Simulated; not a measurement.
# Cl8Au3Pd, r2SCAN: a self-consistent calculation at fixed positions

Program: an electronic-structure code (development build), plane waves with its own PAW datasets. The cell is a crystal's, with a point defect. It was generated, and needn't be a real material.

## Input

Lengths are in Å, energies in eV and positions fractional. Keys for the starting density, mixing and convergence are left out.

```yaml
crystal:
  lattice:
    - [7.015271, 0.035634, 0.07591]
    - [0.225388, 6.862395, -0.148498]
    - [-1.943515, -0.609558, 6.397786]
  atoms:
    - { symbol: Cl, position: [0.295948, 0.207992, 0.164677] }
    - { symbol: Cl, position: [0.695802, 0.762405, 0.858345] }
    - { symbol: Au, position: [0.093411, 0.217409, 0.373795] }
    - { symbol: Au, position: [0.909231, 0.753056, 0.61433] }
    - { symbol: Cl, position: [0.827261, 0.264105, 0.105688] }
    - { symbol: Cl, position: [0.187882, 0.749632, 0.886211] }
    - { symbol: Cl, position: [0.385555, 0.197198, 0.646358] }
    - { symbol: Cl, position: [0.630914, 0.796752, 0.33045] }
    - { symbol: Cl, position: [0.907879, 0.283528, 0.597966] }
    - { symbol: Cl, position: [0.107352, 0.736283, 0.390207] }
    - { symbol: Au, position: [0.478564, 0.520955, 0.274448] }
    - { symbol: Pd, position: [0.516656, 0.479824, 0.739227] }
kpoints:
  mp_grid: { grid: [3, 3, 3], shift: [0.5, 0.0, 0.5] }
magnetization:
  spin_polarized: false
scf:
  occupations: { method: fermi_dirac }
  lower_state_search: "off"
hamiltonian:
  pseudopotentials: { kind: paw }
  xc: r2scan
basis:
  ecutwfc: 500
```

## Result

- Free energy: -55148.0188 eV per cell, -4595.6682 eV per atom (its zero depends on the PAW datasets)
- Energy extrapolated to zero smearing: -55147.9590 eV per cell
- Valence electrons: 131
- k-points at the start of the run: 14
- Spin: not polarised

Electrons near each atom are the smooth valence density's integral over a sphere (radii in Å: Cl 1.28, Au 1.40, Pd 1.40). The spheres may overlap, only waves up to 11 Å⁻¹ are summed, and the values aren't ionic charges.

| Atom | Electrons |
|---|---|
| Cl 1 | 6.28 |
| Cl 2 | 6.22 |
| Au 3 | 18.09 |
| Au 4 | 17.88 |
| Cl 5 | 6.24 |
| Cl 6 | 6.21 |
| Cl 7 | 6.40 |
| Cl 8 | 6.39 |
| Cl 9 | 6.25 |
| Cl 10 | 6.19 |
| Au 11 | 17.86 |
| Pd 12 | 17.28 |

Long-wave Fourier components of the smooth valence density, as its integral over the cell times exp(-iG·r), in electrons:

| h k l | d, Å | Re | Im |
|---|---|---|---|
| 0 1 0 | 6.817 | -25.9 | 0.90 |
| 1 0 0 | 6.736 | -1.98 | -1.17 |
| 0 0 1 | 6.404 | -28.0 | -2.51 |
| 1 0 -1 | 5.458 | -1.67 | 1.62 |
| 0 1 -1 | 4.961 | 18.6 | 2.63 |
| 1 1 0 | 4.801 | 11.1 | -3.13 |
| 1 -1 0 | 4.782 | 45.3 | -2.34 |
| 1 1 -1 | 4.488 | 27.6 | -0.37 |
| 0 1 1 | 4.421 | -15.8 | -2.34 |
| 1 0 1 | 4.107 | -28.8 | 0.13 |
| 1 -1 -1 | 4.065 | -38.3 | 5.08 |
| 1 -1 1 | 3.634 | 7.68 | -0.59 |
| 1 1 1 | 3.412 | -8.70 | -1.50 |
| 0 2 0 | 3.409 | -29.4 | -4.84 |

This state isn't known to be the ground state.
